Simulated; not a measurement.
# Tl2In2H4, PBE0: a self-consistent calculation at fixed positions

Program: an electronic-structure code (development build), plane waves with its own PAW datasets. The cell is a known structure type with other elements put in, at an estimated volume. It was generated, and needn't be a real material.

## Input

Lengths are in Å, energies in eV and positions fractional. Keys for the starting density, mixing and convergence are left out.

```yaml
crystal:
  lattice:
    - [-3.526891, 3.526891, 2.981706]
    - [3.526891, -3.526891, 2.981706]
    - [3.526891, 3.526891, -2.981706]
  atoms:
    - { symbol: Tl, position: [0.25, 0.25, 0.0] }
    - { symbol: Tl, position: [0.75, 0.75, 0.0] }
    - { symbol: In, position: [0.75, 0.25, 0.5] }
    - { symbol: In, position: [0.25, 0.75, 0.5] }
    - { symbol: H, position: [0.6813, 0.1813, 0.8626] }
    - { symbol: H, position: [0.1813, 0.3187, 0.5] }
    - { symbol: H, position: [0.3187, 0.8187, 0.1374] }
    - { symbol: H, position: [0.8187, 0.6813, 0.5] }
kpoints:
  mp_grid: { grid: [2, 2, 2], shift: [0, 0, 0] }
magnetization:
  spin_polarized: false
scf:
  occupations: { method: fermi_dirac }
hamiltonian:
  pseudopotentials: { kind: paw }
  xc: pbe0
basis:
  ecutwfc: 420
```

## Result

The hybrid ran on the mesh above. Its free energy and density were then corrected to a 4×4×4 mesh, by adding the change that a PBE run showed between the two meshes.

- Free energy: -34149.7046 eV per cell, -4268.7131 eV per atom (its zero depends on the PAW datasets)
- Valence electrons: 56
- k-points at the start of the run: 4
- Spin: not polarised

Electrons near each atom are the smooth valence density's integral over a sphere (radii in Å: Tl 1.40, In 1.40, H 0.66). The spheres may overlap, only waves up to 11 Å⁻¹ are summed, and the values aren't ionic charges.

| Atom | Electrons |
|---|---|
| Tl 1 | 11.18 |
| Tl 2 | 11.18 |
| In 3 | 11.31 |
| In 4 | 11.31 |
| H 5 | 0.53 |
| H 6 | 0.53 |
| H 7 | 0.53 |
| H 8 | 0.53 |

Long-wave Fourier components of the smooth valence density, as its integral over the cell times exp(-iG·r), in electrons:

| h k l | d, Å | Re | Im |
|---|---|---|---|
| 0 0 1 | 4.988 | -1.19 | 0.00 |
| 1 -1 0 | 4.988 | -1.19 | 0.00 |
| 1 -1 1 | 3.527 | 31.1 | 0.00 |
| 1 -1 -1 | 3.527 | 31.1 | 0.00 |
| 1 1 -1 | 2.982 | -25.8 | 0.00 |
| 1 -2 0 | 2.788 | -1.80 | 0.00 |
| 1 -2 1 | 2.788 | 1.80 | 0.00 |
| 2 -1 0 | 2.788 | 1.80 | 0.00 |
| 0 1 1 | 2.788 | 1.80 | 0.00 |
| 0 1 -2 | 2.788 | -1.80 | 0.00 |
| 1 0 1 | 2.788 | -1.80 | 0.00 |
| 1 0 -2 | 2.788 | 1.80 | 0.00 |
| 2 -1 -1 | 2.788 | -1.80 | 0.00 |
| 0 2 -1 | 2.559 | 1.14 | 0.00 |

This state isn't known to be the ground state.
